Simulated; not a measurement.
# Sb2Mn4Na6O11, PBE: a self-consistent calculation at fixed positions

Program: an electronic-structure code (development build), plane waves with its own PAW datasets. The cell is a crystal's, with a point defect. It was generated, and needn't be a real material.

## Input

Lengths are in Å, energies in eV and positions fractional. Keys for the starting density, mixing and convergence are left out.

```yaml
crystal:
  lattice:
    - [8.143656, 4.68225, 0.006811]
    - [2.710317, -4.674896, -0.003931]
    - [1.835209, -0.004052, -5.336203]
  atoms:
    - { symbol: Sb, position: [0.014404, 0.991398, 0.997586] }
    - { symbol: Sb, position: [0.496844, 0.504322, 0.991445] }
    - { symbol: Mn, position: [0.323734, 0.01347, 0.000558] }
    - { symbol: Mn, position: [0.836859, 0.504298, 0.00317] }
    - { symbol: Mn, position: [0.176383, 0.507628, 0.008101] }
    - { symbol: Mn, position: [0.671675, 0.001145, 0.000592] }
    - { symbol: Na, position: [0.249325, 0.239624, 0.502918] }
    - { symbol: Na, position: [0.752286, 0.751735, 0.507702] }
    - { symbol: Na, position: [0.420245, 0.754397, 0.48988] }
    - { symbol: Na, position: [0.91129, 0.239904, 0.503698] }
    - { symbol: Na, position: [0.077364, 0.754261, 0.513655] }
    - { symbol: Na, position: [0.584622, 0.263259, 0.508542] }
    - { symbol: O, position: [0.310372, 0.626836, 0.199106] }
    - { symbol: O, position: [0.815514, 0.126274, 0.206279] }
    - { symbol: O, position: [0.019414, 0.328885, 0.789859] }
    - { symbol: O, position: [0.528085, 0.831896, 0.806833] }
    - { symbol: O, position: [0.184941, 0.880296, 0.762784] }
    - { symbol: O, position: [0.682237, 0.373686, 0.799026] }
    - { symbol: O, position: [0.973402, 0.653564, 0.198546] }
    - { symbol: O, position: [0.377258, 0.361238, 0.807185] }
    - { symbol: O, position: [0.877422, 0.87436, 0.812628] }
    - { symbol: O, position: [0.123004, 0.117532, 0.193603] }
    - { symbol: O, position: [0.62406, 0.607058, 0.194284] }
kpoints:
  mp_grid: { grid: [2, 4, 4], shift: [0.0, 0.5, 0.0] }
magnetization:
  spin_polarized: false
scf:
  occupations: { method: gaussian, width: 0.2127 }
  lower_state_search: "off"
hamiltonian:
  pseudopotentials: { kind: paw }
  xc: pbe
basis:
  ecutwfc: 420
```

## Result

- Free energy: -43721.2788 eV per cell, -1900.9252 eV per atom (its zero depends on the PAW datasets)
- Energy extrapolated to zero smearing: -43721.0185 eV per cell
- Valence electrons: 210
- k-points at the start of the run: 16
- Spin: not polarised

Electrons near each atom are the smooth valence density's integral over a sphere (radii in Å: Sb 1.40, Mn 1.40, Na 1.40, O 0.95). The spheres may overlap, only waves up to 11 Å⁻¹ are summed, and the values aren't ionic charges.

| Atom | Electrons |
|---|---|
| Sb 1 | 14.16 |
| Sb 2 | 14.08 |
| Mn 3 | 14.59 |
| Mn 4 | 14.55 |
| Mn 5 | 14.53 |
| Mn 6 | 14.37 |
| Na 7 | 8.47 |
| Na 8 | 8.44 |
| Na 9 | 8.43 |
| Na 10 | 8.51 |
| Na 11 | 8.57 |
| Na 12 | 8.49 |
| O 13 | 5.71 |
| O 14 | 5.66 |
| O 15 | 5.70 |
| O 16 | 5.75 |
| O 17 | 5.74 |
| O 18 | 5.72 |
| O 19 | 5.72 |
| O 20 | 5.74 |
| O 21 | 5.71 |
| O 22 | 5.77 |
| O 23 | 5.70 |

Long-wave Fourier components of the smooth valence density, as its integral over the cell times exp(-iG·r), in electrons:

| h k l | d, Å | Re | Im |
|---|---|---|---|
| 1 0 0 | 9.006 | 6.59 | -0.31 |
| 0 0 1 | 5.337 | 47.4 | 6.45 |
| 0 1 0 | 5.325 | -1.92 | 4.46 |
| 1 0 1 | 5.299 | 1.28 | -6.32 |
| 1 -1 0 | 4.677 | 8.18 | 0.96 |
| 2 0 0 | 4.503 | -3.97 | -2.11 |
| 1 1 0 | 4.496 | 9.43 | -4.15 |
| 0 1 1 | 4.138 | 2.15 | 5.47 |
| 1 0 -1 | 4.108 | 0.87 | 3.52 |
| 2 0 1 | 4.056 | -3.81 | 5.43 |
| 1 1 1 | 4.056 | -2.11 | -1.69 |
| 1 -1 -1 | 3.521 | -4.65 | 0.73 |
| 2 -1 0 | 3.517 | -4.12 | -8.61 |
| 1 -1 1 | 3.514 | 7.11 | 1.26 |

This state isn't known to be the ground state.
